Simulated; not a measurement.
# Sn2Lu2Au2, PBE: a self-consistent calculation at fixed positions

Program: an electronic-structure code (development build), plane waves with its own PAW datasets. The cell is a known structure type with other elements put in, at an estimated volume. It was generated, and needn't be a real material.

## Input

Lengths are in Å, energies in eV and positions fractional. Keys for the starting density, mixing and convergence are left out.

```yaml
crystal:
  lattice:
    - [4.663572, 0.0, 0.0]
    - [-2.331786, 4.038774, 0.0]
    - [0.0, 0.0, 7.276581]
  atoms:
    - { symbol: Sn, position: [0.3333, 0.6667, 0.279] }
    - { symbol: Sn, position: [0.6666, 0.3333, 0.779] }
    - { symbol: Lu, position: [0.0, 0.0, 0.0] }
    - { symbol: Lu, position: [0.0, 0.0, 0.5] }
    - { symbol: Au, position: [0.3333, 0.6667, 0.685] }
    - { symbol: Au, position: [0.6666, 0.3333, 0.185] }
kpoints:
  mp_grid: { grid: [5, 5, 3], shift: [0.0, 0.0, 0.0] }
magnetization:
  spin_polarized: false
scf:
  occupations: { method: fermi_dirac, width: 0.0597 }
  lower_state_search: "off"
hamiltonian:
  pseudopotentials: { kind: paw }
  xc: pbe
basis:
  ecutwfc: 420
```

## Result

- Free energy: -67816.2239 eV per cell, -11302.7040 eV per atom (its zero depends on the PAW datasets)
- Energy extrapolated to zero smearing: -67816.2191 eV per cell
- Valence electrons: 116
- k-points at the start of the run: 24
- Spin: not polarised

Electrons near each atom are the smooth valence density's integral over a sphere (radii in Å: Sn 1.40, Lu 1.40, Au 1.40). The spheres may overlap, only waves up to 11 Å⁻¹ are summed, and the values aren't ionic charges.

| Atom | Electrons |
|---|---|
| Sn 1 | 12.39 |
| Sn 2 | 12.39 |
| Lu 3 | 22.81 |
| Lu 4 | 22.81 |
| Au 5 | 17.95 |
| Au 6 | 17.95 |

Long-wave Fourier components of the smooth valence density, as the integral over the cell of the density times exp(-iG·r), in electrons:

| h k l | d, Å | Re | Im |
|---|---|---|---|
| 0 1 0 | 4.039 | 15.1 | 0.00 |
| 1 0 0 | 4.039 | 15.0 | -0.01 |
| 1 -1 0 | 4.039 | 15.0 | -0.01 |
| 0 0 2 | 3.638 | 1.61 | -13.0 |
| 0 1 1 | 3.531 | -5.33 | -12.1 |
| 0 1 -1 | 3.531 | 5.33 | -12.1 |
| 1 0 1 | 3.531 | 5.33 | 12.1 |
| 1 0 -1 | 3.531 | -5.33 | 12.1 |
| 1 -1 1 | 3.531 | -5.33 | -12.1 |
| 1 -1 -1 | 3.531 | 5.33 | -12.1 |
| 0 1 2 | 2.703 | 46.2 | 5.01 |
| 0 1 -2 | 2.703 | 46.2 | -5.01 |
| 1 0 2 | 2.703 | 46.2 | 5.02 |
| 1 0 -2 | 2.703 | 46.2 | -5.01 |

This state isn't known to be the ground state.
